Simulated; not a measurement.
# Co3Pd, a composed functional: a self-consistent calculation at fixed positions

Program: an electronic-structure code (development build), plane waves with its own PAW datasets. The cell is a known structure type with other elements put in, then strained and with its atoms displaced. It was generated, and needn't be a real material.

## Input

Lengths are in Å, energies in eV and positions fractional. Keys for the starting density, mixing and convergence are left out.

```yaml
crystal:
  lattice:
    - [3.91955, 0.014539, -0.05722]
    - [0.014539, 3.8187, -0.038017]
    - [-0.05722, -0.038017, 3.547183]
  atoms:
    - { symbol: Co, position: [0.010685, 0.435646, 0.529676] }
    - { symbol: Co, position: [0.486079, 0.010564, 0.575618] }
    - { symbol: Co, position: [0.499306, 0.47231, 0.057402] }
    - { symbol: Pd, position: [0.040731, 0.974179, 0.029292] }
kpoints:
  mp_grid: { grid: [5, 5, 5], shift: [0.5, 0.5, 0.0] }
magnetization:
  spin_polarized: false
scf:
  occupations: { method: fermi_dirac, width: 0.0493 }
  lower_state_search: "off"
hamiltonian:
  pseudopotentials: { kind: paw }
  xc: { exchange: r2scan, correlation: pbe }
basis:
  ecutwfc: 500
```

## Result

- Free energy: -22374.5951 eV per cell, -5593.6488 eV per atom (its zero depends on the PAW datasets)
- Energy extrapolated to zero smearing: -22374.5452 eV per cell
- Valence electrons: 69
- k-points at the start of the run: 63
- Spin: not polarised

Electrons near each atom are the smooth valence density's integral over a sphere (radii in Å: Co 1.39, Pd 1.40). The spheres may overlap, only waves up to 11 Å⁻¹ are summed, and the values aren't ionic charges.

| Atom | Electrons |
|---|---|
| Co 1 | 16.63 |
| Co 2 | 16.66 |
| Co 3 | 16.57 |
| Pd 4 | 17.49 |

Long-wave Fourier components of the smooth valence density, as its integral over the cell times exp(-iG·r), in electrons:

| h k l | d, Å | Re | Im |
|---|---|---|---|
| 1 0 0 | 3.918 | -0.73 | -5.75 |
| 0 1 0 | 3.818 | 0.77 | -6.67 |
| 0 0 1 | 3.545 | 0.12 | 1.55 |
| 1 1 0 | 2.744 | -0.76 | -3.10 |
| 1 -1 0 | 2.725 | -0.87 | -2.79 |
| 1 0 -1 | 2.670 | -2.28 | -0.06 |
| 0 1 -1 | 2.625 | -1.34 | -0.57 |
| 1 0 1 | 2.590 | -2.11 | -1.78 |
| 0 1 1 | 2.572 | 0.19 | 10.4 |
| 1 1 -1 | 2.209 | 35.4 | 16.2 |
| 1 -1 -1 | 2.167 | 36.1 | 3.15 |
| 1 -1 1 | 2.154 | 33.1 | -19.2 |
| 1 1 1 | 2.133 | 36.7 | -6.93 |
| 2 0 0 | 1.959 | 34.2 | -3.03 |

This state isn't known to be the ground state.
